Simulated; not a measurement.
# TbO2, a composed functional: a self-consistent calculation at fixed positions

Program: an electronic-structure code (development build), plane waves with its own PAW datasets. The system is an isolated atom, molecule or cluster in a periodic box.

## Input

Lengths are in Å, energies in eV and positions fractional. Keys for the starting density, mixing and convergence are left out.

```yaml
crystal:
  lattice:
    - [12.226665, 0.0, 0.0]
    - [0.0, 12.226665, 0.0]
    - [0.0, 0.0, 12.226665]
  atoms:
    - { symbol: Tb, position: [0.5, 0.5, 0.5], spin: 6 }
    - { symbol: O, position: [0.649219886, 0.5, 0.603518389] }
    - { symbol: O, position: [0.350780114, 0.5, 0.603518389] }
kpoints:
  mp_grid: { grid: [1, 1, 1], shift: [0, 0, 0] }
magnetization:
  spin_polarized: true
scf:
  occupations: { method: fermi_dirac }
hamiltonian:
  pseudopotentials: { kind: paw }
  xc: { preset: r2scan0, exx: 0.179 }
total_charge: 1
basis:
  ecutwfc: 500
```

## Result

- Free energy: -11081.0775 eV per cell, -3693.6925 eV per atom (its zero depends on the PAW datasets)
- Energy extrapolated to zero smearing: -11081.0775 eV per cell
- Valence electrons: 30
- k-points at the start of the run: 1
- Spin: collinear
- Total spin moment of the cell: about 4.0 μB

Electrons near each atom are the smooth valence density's integral over a sphere (radii in Å: Tb 1.40, O 0.95). The spheres may overlap, only waves up to 11 Å⁻¹ are summed, and the values aren't ionic charges. The spin moments are the program's own, from other spheres that don't overlap.

| Atom | Electrons | Spin moment, μB |
|---|---|---|
| Tb 1 | 16.56 | 5.95 |
| O 2 | 5.33 | -0.94 |
| O 3 | 5.33 | -0.94 |

Long-wave Fourier components of the smooth valence density, as its integral over the cell times exp(-iG·r), in electrons:

| h k l | d, Å | Re | Im |
|---|---|---|---|
| 0 0 1 | 12.227 | -26.7 | 7.65 |
| 0 1 0 | 12.227 | -29.3 | 0.00 |
| 1 0 0 | 12.227 | -24.2 | 0.00 |
| 0 1 1 | 8.646 | 26.1 | -7.44 |
| 0 1 -1 | 8.646 | 26.1 | 7.44 |
| 1 0 1 | 8.646 | 22.1 | -4.44 |
| 1 0 -1 | 8.646 | 22.1 | 4.44 |
| 1 1 0 | 8.646 | 23.6 | 0.00 |
| 1 -1 0 | 8.646 | 23.6 | 0.00 |
| 1 1 1 | 7.059 | -21.6 | 4.32 |
| 1 1 -1 | 7.059 | -21.6 | -4.32 |
| 1 -1 1 | 7.059 | -21.6 | 4.32 |
| 1 -1 -1 | 7.059 | -21.6 | -4.32 |
| 0 0 2 | 6.113 | 18.7 | -11.4 |

This state isn't known to be the ground state.
